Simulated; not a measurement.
# Mg4Si4, a composed functional: a self-consistent calculation at fixed positions

Program: an electronic-structure code (development build), plane waves with its own PAW datasets. The cell is a known structure type with other elements put in, at an estimated volume. It was generated, and needn't be a real material.

## Input

Lengths are in Å, energies in eV and positions fractional. Keys for the starting density, mixing and convergence are left out.

```yaml
crystal:
  lattice:
    - [4.743863, 0.0, 0.0]
    - [0.0, 4.723183, 0.0]
    - [2.24223, 0.0, 5.147329]
  atoms:
    - { symbol: Mg, position: [0.2, 0.8501, 0.1006] }
    - { symbol: Mg, position: [0.3, 0.3501, 0.3994] }
    - { symbol: Mg, position: [0.8, 0.1499, 0.8994] }
    - { symbol: Mg, position: [0.7, 0.6499, 0.6006] }
    - { symbol: Si, position: [0.197, 0.862, 0.606] }
    - { symbol: Si, position: [0.303, 0.362, 0.894] }
    - { symbol: Si, position: [0.803, 0.138, 0.394] }
    - { symbol: Si, position: [0.697, 0.638, 0.106] }
kpoints:
  mp_grid: { grid: [4, 4, 4], shift: [0.0, 0.0, 0.0] }
magnetization:
  spin_polarized: false
scf:
  occupations: { method: fermi_dirac }
  lower_state_search: "off"
hamiltonian:
  pseudopotentials: { kind: paw }
  xc:
    exchange: { pbe: { weight: 1.0, kappa: 1.132, mu: 0.1775 } }
    correlation: pbesol
basis:
  ecutwfc: 420
```

## Result

- Free energy: -10209.2776 eV per cell, -1276.1597 eV per atom (its zero depends on the PAW datasets)
- Energy extrapolated to zero smearing: -10209.2264 eV per cell
- Valence electrons: 56
- k-points at the start of the run: 30
- Spin: not polarised

Electrons near each atom are the smooth valence density's integral over a sphere (radii in Å: Mg 1.40, Si 1.40). The spheres may overlap, only waves up to 11 Å⁻¹ are summed, and the values aren't ionic charges.

| Atom | Electrons |
|---|---|
| Mg 1 | 9.52 |
| Mg 2 | 9.52 |
| Mg 3 | 9.52 |
| Mg 4 | 9.52 |
| Si 5 | 3.47 |
| Si 6 | 3.47 |
| Si 7 | 3.47 |
| Si 8 | 3.47 |

Long-wave Fourier components of the smooth valence density, as its integral over the cell times exp(-iG·r), in electrons:

| h k l | d, Å | Re | Im |
|---|---|---|---|
| 1 0 1 | 4.267 | -7.37 | 0.00 |
| 0 1 1 | 3.480 | 11.2 | 0.00 |
| 0 1 -1 | 3.480 | 11.2 | 0.00 |
| 1 1 0 | 3.199 | 6.50 | 0.00 |
| 1 -1 0 | 3.199 | 6.50 | 0.00 |
| 1 1 1 | 3.166 | 18.7 | 0.00 |
| 1 -1 1 | 3.166 | -18.7 | 0.00 |
| 1 0 -1 | 2.814 | 19.4 | 0.00 |
| 0 0 2 | 2.574 | 8.57 | 0.00 |
| 1 1 -1 | 2.417 | 11.4 | 0.00 |
| 1 -1 -1 | 2.417 | -11.4 | 0.00 |
| 1 1 2 | 2.375 | -13.1 | 0.00 |
| 1 -1 2 | 2.375 | -13.1 | 0.00 |
| 0 2 0 | 2.362 | -7.97 | 0.00 |

This state isn't known to be the ground state.
